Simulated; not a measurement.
# Pb4F4Cl4, a composed functional: a self-consistent calculation at fixed positions

Program: an electronic-structure code (development build), plane waves with its own PAW datasets. The cell is a slab in vacuum. It was generated, and needn't be a real material.

## Input

Lengths are in Å, energies in eV and positions fractional. Keys for the starting density, mixing and convergence are left out.

```yaml
crystal:
  lattice:
    - [7.450719, 0.0, 0.0]
    - [0.012685, 3.997775, 0.0]
    - [0.0, 0.0, 23.25638224]
  atoms:
    - { symbol: Pb, position: [0.205995, 0.987489, 0.36549107] }
    - { symbol: Pb, position: [0.240568, 0.95929, 0.54284215] }
    - { symbol: Pb, position: [0.815527, 0.476387, 0.45408232] }
    - { symbol: Pb, position: [0.848491, 0.4363, 0.63450893] }
    - { symbol: F, position: [0.02392, 0.002447, 0.45556785] }
    - { symbol: F, position: [0.047096, 0.97083, 0.63120429] }
    - { symbol: F, position: [0.008033, 0.484101, 0.36955793] }
    - { symbol: F, position: [0.037756, 0.485614, 0.54034584] }
    - { symbol: Cl, position: [0.646116, 0.999991, 0.37204271] }
    - { symbol: Cl, position: [0.676129, 0.963595, 0.54813663] }
    - { symbol: Cl, position: [0.364846, 0.485089, 0.46016712] }
    - { symbol: Cl, position: [0.403573, 0.456571, 0.62838307] }
kpoints:
  mp_grid: { grid: [3, 5, 1], shift: [0.0, 0.5, 0.0] }
magnetization:
  spin_polarized: false
scf:
  occupations: { method: fermi_dirac }
  lower_state_search: "off"
hamiltonian:
  pseudopotentials: { kind: paw }
  xc: { exchange: b88, correlation: lyp }
efield:
  axis: 3
  dipole_correction: true
basis:
  ecutwfc: 420
```

## Result

- Free energy: -55329.4185 eV per cell, -4610.7849 eV per atom (its zero depends on the PAW datasets)
- Energy extrapolated to zero smearing: -55329.4184 eV per cell
- Valence electrons: 112
- k-points at the start of the run: 8
- Spin: not polarised

Electrons near each atom are the smooth valence density's integral over a sphere (radii in Å: Pb 1.40, F 0.96, Cl 1.28). The spheres may overlap, only waves up to 11 Å⁻¹ are summed, and the values aren't ionic charges.

| Atom | Electrons |
|---|---|
| Pb 1 | 11.68 |
| Pb 2 | 11.78 |
| Pb 3 | 11.75 |
| Pb 4 | 11.68 |
| F 5 | 6.68 |
| F 6 | 6.65 |
| F 7 | 6.66 |
| F 8 | 6.68 |
| Cl 9 | 6.16 |
| Cl 10 | 6.18 |
| Cl 11 | 6.20 |
| Cl 12 | 6.16 |

Long-wave Fourier components of the smooth valence density, as its integral over the cell times exp(-iG·r), in electrons:

| h k l | d, Å | Re | Im |
|---|---|---|---|
| 0 0 1 | 23.256 | -90.8 | -0.02 |
| 0 0 2 | 11.628 | 41.1 | 0.11 |
| 0 0 3 | 7.752 | 5.91 | -0.25 |
| 1 0 0 | 7.451 | 26.3 | -5.38 |
| 1 0 1 | 7.095 | -25.5 | 4.83 |
| 1 0 -1 | 7.095 | -16.4 | 4.15 |
| 1 0 2 | 6.273 | 11.9 | -2.21 |
| 1 0 -2 | 6.273 | 4.82 | -2.71 |
| 0 0 4 | 5.814 | -25.4 | 0.33 |
| 1 0 3 | 5.372 | 7.39 | -1.13 |
| 1 0 -3 | 5.372 | -0.45 | 2.52 |
| 0 0 5 | 4.651 | 15.0 | -0.24 |
| 1 0 4 | 4.584 | -21.1 | 3.18 |
| 1 0 -4 | 4.584 | 5.49 | -3.82 |

This state isn't known to be the ground state.
